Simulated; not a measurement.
# Cr2O8V2, a composed functional: a self-consistent calculation at fixed positions

Program: an electronic-structure code (development build), plane waves with its own PAW datasets. The cell is strained, with displaced atoms. It was generated, and needn't be a real material.

## Input

Lengths are in Å, energies in eV and positions fractional. Keys for the starting density, mixing and convergence are left out.

```yaml
crystal:
  lattice:
    - [2.84487678, 4.18372353, 0.00102499]
    - [2.83817445, -4.17917692, 0.00189556]
    - [-0.00313509, 0.00063394, -6.09571601]
  atoms:
    - { symbol: Cr, position: [0.03510246, 0.00679162, 0.00149667] }
    - { symbol: Cr, position: [0.98234136, 0.99117529, 0.49203335] }
    - { symbol: O, position: [0.2269679, 0.74300496, 0.97327415] }
    - { symbol: O, position: [0.76505424, 0.24950078, 0.47093117] }
    - { symbol: O, position: [0.79248586, 0.26310055, 0.00339328] }
    - { symbol: O, position: [0.23583201, 0.78684415, 0.52958034] }
    - { symbol: O, position: [0.68589597, 0.77245745, 0.73501366] }
    - { symbol: O, position: [0.28774676, 0.24513375, 0.24831973] }
    - { symbol: O, position: [0.7554601, 0.69725422, 0.25310691] }
    - { symbol: O, position: [0.21598971, 0.29404242, 0.74594797] }
    - { symbol: V, position: [0.35472509, 0.61869485, 0.72738241] }
    - { symbol: V, position: [0.65013829, 0.34787007, 0.25915253] }
kpoints:
  mp_grid: { grid: [4, 4, 3], shift: [0.0, 0.5, 0.0] }
magnetization:
  spin_polarized: false
scf:
  occupations: { method: fermi_dirac }
  lower_state_search: "off"
hamiltonian:
  pseudopotentials: { kind: paw }
  xc: { exchange: { rpw86: 0.54, b88: 0.46 }, correlation: pbe }
basis:
  ecutwfc: 420
```

## Result

- Free energy: -17209.1697 eV per cell, -1434.0975 eV per atom (its zero depends on the PAW datasets)
- Energy extrapolated to zero smearing: -17208.9218 eV per cell
- Valence electrons: 102
- k-points at the start of the run: 24
- Spin: not polarised

Electrons near each atom are the smooth valence density's integral over a sphere (radii in Å: Cr 1.40, O 0.95, V 1.40). The spheres may overlap, only waves up to 11 Å⁻¹ are summed, and the values aren't ionic charges.

| Atom | Electrons |
|---|---|
| Cr 1 | 13.35 |
| Cr 2 | 13.50 |
| O 3 | 5.62 |
| O 4 | 5.85 |
| O 5 | 5.58 |
| O 6 | 5.72 |
| O 7 | 5.86 |
| O 8 | 5.73 |
| O 9 | 5.77 |
| O 10 | 5.95 |
| V 11 | 15.85 |
| V 12 | 15.29 |

Long-wave Fourier components of the smooth valence density, as its integral over the cell times exp(-iG·r), in electrons:

| h k l | d, Å | Re | Im |
|---|---|---|---|
| 0 0 1 | 6.096 | -2.78 | -0.02 |
| 1 0 0 | 4.704 | 11.2 | -1.35 |
| 0 1 0 | 4.697 | 7.51 | -1.51 |
| 1 -1 0 | 4.181 | 15.9 | 0.33 |
| 1 0 -1 | 3.725 | -15.8 | -2.67 |
| 1 0 1 | 3.723 | 20.2 | -3.93 |
| 0 1 -1 | 3.722 | 16.4 | -0.92 |
| 0 1 1 | 3.719 | -17.4 | -2.95 |
| 1 -1 1 | 3.449 | -25.1 | -1.92 |
| 1 -1 -1 | 3.448 | 23.8 | -1.87 |
| 0 0 2 | 3.048 | 1.51 | -0.37 |
| 1 1 0 | 2.841 | 33.0 | -2.39 |
| 1 1 -1 | 2.576 | -0.54 | -3.10 |
| 1 1 1 | 2.574 | -2.06 | -3.56 |

This state isn't known to be the ground state.
